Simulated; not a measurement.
# S6Ba2Ag2Zr2, a composed functional: a self-consistent calculation at fixed positions

Program: an electronic-structure code (development build), plane waves with its own PAW datasets. The cell is a known structure type with other elements put in, at an estimated volume. It was generated, and needn't be a real material.

## Input

Lengths are in Å, energies in eV and positions fractional. Keys for the starting density, mixing and convergence are left out.

```yaml
crystal:
  lattice:
    - [0.0, 3.968519, 0.0]
    - [8.571763, -1.984259, 0.0]
    - [1.925305, 0.0, -8.189306]
  atoms:
    - { symbol: S, position: [0.5, 0.0, 0.5] }
    - { symbol: S, position: [0.6764, 0.3528, 0.6986] }
    - { symbol: S, position: [0.3236, 0.6472, 0.3014] }
    - { symbol: S, position: [0.0, 0.0, 0.0] }
    - { symbol: S, position: [0.3263, 0.6526, 0.8683] }
    - { symbol: S, position: [0.6737, 0.3474, 0.1317] }
    - { symbol: Ba, position: [0.136, 0.272, 0.4315] }
    - { symbol: Ba, position: [0.864, 0.728, 0.5685] }
    - { symbol: Ag, position: [0.5138, 0.0276, 0.7911] }
    - { symbol: Ag, position: [0.4862, 0.9724, 0.2089] }
    - { symbol: Zr, position: [0.1638, 0.3276, 0.9195] }
    - { symbol: Zr, position: [0.8362, 0.6724, 0.0805] }
kpoints:
  mp_grid: { grid: [5, 2, 3], shift: [0.5, 0.0, 0.0] }
magnetization:
  spin_polarized: false
scf:
  occupations: { method: fermi_dirac }
  lower_state_search: "off"
hamiltonian:
  pseudopotentials: { kind: paw }
  xc: { exchange: { b88: 0.14, slater: 0.86 }, correlation: lyp }
basis:
  ecutwfc: 420
```

## Result

- Free energy: -39646.8341 eV per cell, -3303.9028 eV per atom (its zero depends on the PAW datasets)
- Energy extrapolated to zero smearing: -39646.7458 eV per cell
- Valence electrons: 118
- k-points at the start of the run: 16
- Spin: not polarised

Electrons near each atom are the smooth valence density's integral over a sphere (radii in Å: S 1.32, Ba 1.40, Ag 1.40, Zr 1.40). The spheres may overlap, only waves up to 11 Å⁻¹ are summed, and the values aren't ionic charges.

| Atom | Electrons |
|---|---|
| S 1 | 5.39 |
| S 2 | 5.32 |
| S 3 | 5.32 |
| S 4 | 5.33 |
| S 5 | 5.34 |
| S 6 | 5.34 |
| Ba 7 | 7.39 |
| Ba 8 | 7.39 |
| Ag 9 | 18.02 |
| Ag 10 | 18.02 |
| Zr 11 | 9.85 |
| Zr 12 | 9.85 |

Long-wave Fourier components of the smooth valence density, as its integral over the cell times exp(-iG·r), in electrons:

| h k l | d, Å | Re | Im |
|---|---|---|---|
| 0 1 0 | 8.344 | 21.0 | 0.00 |
| 0 0 1 | 8.189 | 16.3 | 0.00 |
| 0 1 1 | 6.656 | 9.84 | 0.00 |
| 0 1 -1 | 5.272 | -8.67 | 0.00 |
| 0 2 0 | 4.172 | 12.2 | 0.00 |
| 0 2 1 | 4.118 | 10.9 | 0.00 |
| 0 0 2 | 4.095 | -10.0 | 0.00 |
| 0 1 2 | 4.062 | -6.51 | 0.00 |
| 1 0 0 | 3.861 | -21.7 | 0.00 |
| 1 -1 0 | 3.861 | -21.7 | 0.00 |
| 1 0 1 | 3.566 | -1.40 | 0.00 |
| 1 -1 -1 | 3.566 | -1.40 | 0.00 |
| 0 2 -1 | 3.415 | 3.31 | 0.00 |
| 0 1 -2 | 3.382 | -27.9 | 0.00 |

This state isn't known to be the ground state.
